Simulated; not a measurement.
# O6CoReSr2, PBE: a self-consistent calculation at fixed positions

Program: an electronic-structure code (development build), plane waves with its own PAW datasets. The cell is a slab in vacuum. It was generated, and needn't be a real material.

## Input

Lengths are in Å, energies in eV and positions fractional. Keys for the starting density, mixing and convergence are left out.

```yaml
crystal:
  lattice:
    - [5.612519, 0.0, 0.0]
    - [-0.163126, -5.689213, 0.0]
    - [0.0, 0.0, 14.188394]
  atoms:
    - { symbol: O, position: [0.410345, 0.386217, 0.10092] }
    - { symbol: O, position: [0.667468, 0.671018, 0.208301] }
    - { symbol: O, position: [0.867797, 0.884839, 0.061689] }
    - { symbol: O, position: [0.101646, 0.107084, 0.21834] }
    - { symbol: Co, position: [0.140688, 0.12763, 0.071984], spin: 3.0 }
    - { symbol: Re, position: [0.637769, 0.650168, 0.07646], spin: 2.0 }
    - { symbol: Sr, position: [0.128346, 0.633161, 0.211777] }
    - { symbol: Sr, position: [0.627874, 0.135723, 0.215152] }
    - { symbol: O, position: [0.392746, 0.886362, 0.072515] }
    - { symbol: O, position: [0.861449, 0.390211, 0.077458] }
kpoints:
  mp_grid: { grid: [3, 3, 1], shift: [0.5, 0.0, 0.0] }
magnetization:
  spin_polarized: true
scf:
  occupations: { method: fermi_dirac }
hamiltonian:
  pseudopotentials: { kind: paw }
  xc: pbe
basis:
  ecutwfc: 420
```

## Result

- Free energy: -26488.1092 eV per cell, -2648.8109 eV per atom (its zero depends on the PAW datasets)
- Energy extrapolated to zero smearing: -26488.0384 eV per cell
- Valence electrons: 88
- k-points at the start of the run: 5
- Spin: collinear
- Total spin moment of the cell: about 2.0 μB

Electrons near each atom are the smooth valence density's integral over a sphere (radii in Å: O 0.95, Co 1.39, Re 1.40, Sr 1.40). The spheres may overlap, only waves up to 11 Å⁻¹ are summed, and the values aren't ionic charges. The spin moments are the program's own, from other spheres that don't overlap.

| Atom | Electrons | Spin moment, μB |
|---|---|---|
| O 1 | 5.67 | 0.03 |
| O 2 | 5.68 | -0.04 |
| O 3 | 5.69 | 0.04 |
| O 4 | 5.52 | 0.10 |
| Co 5 | 16.35 | 2.35 |
| Re 6 | 14.36 | -0.34 |
| Sr 7 | 7.98 | 0.00 |
| Sr 8 | 8.00 | 0.00 |
| O 9 | 5.65 | 0.05 |
| O 10 | 5.62 | 0.01 |

Long-wave Fourier components of the smooth valence density, as its integral over the cell times exp(-iG·r), in electrons:

| h k l | d, Å | Re | Im |
|---|---|---|---|
| 0 0 1 | 14.188 | 56.0 | -55.3 |
| 0 0 2 | 7.094 | 4.54 | -54.9 |
| 0 1 0 | 5.689 | 5.19 | 0.17 |
| 1 0 0 | 5.610 | 2.02 | 0.75 |
| 0 1 1 | 5.280 | 3.72 | -2.13 |
| 0 1 -1 | 5.280 | 3.77 | 2.05 |
| 1 0 1 | 5.217 | 1.68 | -0.86 |
| 1 0 -1 | 5.217 | 0.40 | 0.85 |
| 0 0 3 | 4.729 | -9.30 | -27.1 |
| 0 1 2 | 4.438 | 1.87 | -1.90 |
| 0 1 -2 | 4.438 | 3.23 | 0.94 |
| 1 0 2 | 4.401 | 0.23 | -0.69 |
| 1 0 -2 | 4.401 | 0.92 | -1.46 |
| 1 -1 0 | 4.053 | 22.3 | -1.52 |

This state isn't known to be the ground state.
